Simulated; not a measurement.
# Sr2Ge2O6, a composed functional: a self-consistent calculation at fixed positions

Program: an electronic-structure code (development build), plane waves with its own PAW datasets. The cell is strained, with displaced atoms. It was generated, and needn't be a real material.

## Input

Lengths are in Å, energies in eV and positions fractional. Keys for the starting density, mixing and convergence are left out.

```yaml
crystal:
  lattice:
    - [7.62723, 0.170791, 0.047784]
    - [0.085395, 3.776329, 0.069878]
    - [0.023892, 0.069878, 3.779195]
  atoms:
    - { symbol: Sr, position: [0.03673, 0.013188, 0.972554] }
    - { symbol: Sr, position: [0.519145, 0.991654, 0.024221] }
    - { symbol: Ge, position: [0.267264, 0.539608, 0.539267] }
    - { symbol: Ge, position: [0.743494, 0.478999, 0.521469] }
    - { symbol: O, position: [0.009698, 0.518192, 0.471029] }
    - { symbol: O, position: [0.501022, 0.473034, 0.494021] }
    - { symbol: O, position: [0.257789, 0.988981, 0.512022] }
    - { symbol: O, position: [0.72435, 0.021703, 0.523373] }
    - { symbol: O, position: [0.248011, 0.497139, 0.015445] }
    - { symbol: O, position: [0.780296, 0.460217, 0.032797] }
kpoints:
  mp_grid: { grid: [3, 5, 5], shift: [0.0, 0.0, 0.0] }
magnetization:
  spin_polarized: false
scf:
  occupations: { method: fermi_dirac }
  lower_state_search: "off"
hamiltonian:
  pseudopotentials: { kind: paw }
  xc: { exchange: r2scan, correlation: pbesol }
total_charge: -1
basis:
  ecutwfc: 500
```

## Result

- Free energy: -19153.0404 eV per cell, -1915.3040 eV per atom (its zero depends on the PAW datasets)
- Energy extrapolated to zero smearing: -19153.0231 eV per cell
- Valence electrons: 85
- k-points at the start of the run: 38
- Spin: not polarised

Electrons near each atom are the smooth valence density's integral over a sphere (radii in Å: Sr 1.40, Ge 1.40, O 0.95). The spheres may overlap, only waves up to 11 Å⁻¹ are summed, and the values aren't ionic charges.

| Atom | Electrons |
|---|---|
| Sr 1 | 8.24 |
| Sr 2 | 8.22 |
| Ge 3 | 15.10 |
| Ge 4 | 14.67 |
| O 5 | 5.82 |
| O 6 | 5.96 |
| O 7 | 5.98 |
| O 8 | 5.95 |
| O 9 | 5.92 |
| O 10 | 5.86 |

Long-wave Fourier components of the smooth valence density, as its integral over the cell times exp(-iG·r), in electrons:

| h k l | d, Å | Re | Im |
|---|---|---|---|
| 1 0 0 | 7.621 | -2.05 | -1.33 |
| 2 0 0 | 3.811 | -19.7 | -2.71 |
| 0 0 1 | 3.777 | -19.5 | 2.63 |
| 0 1 0 | 3.772 | -19.2 | -0.93 |
| 1 1 0 | 3.442 | 5.10 | -0.11 |
| 1 0 1 | 3.400 | 4.95 | -0.30 |
| 1 0 -1 | 3.369 | 1.92 | -0.99 |
| 1 -1 0 | 3.322 | -6.44 | -0.77 |
| 2 1 0 | 2.743 | 16.1 | -5.83 |
| 0 1 1 | 2.719 | 16.6 | -1.87 |
| 2 0 1 | 2.698 | 16.7 | -4.93 |
| 2 0 -1 | 2.667 | 16.2 | 3.02 |
| 2 -1 0 | 2.623 | 16.4 | -5.51 |
| 0 1 -1 | 2.621 | 16.8 | -1.52 |

This state isn't known to be the ground state.
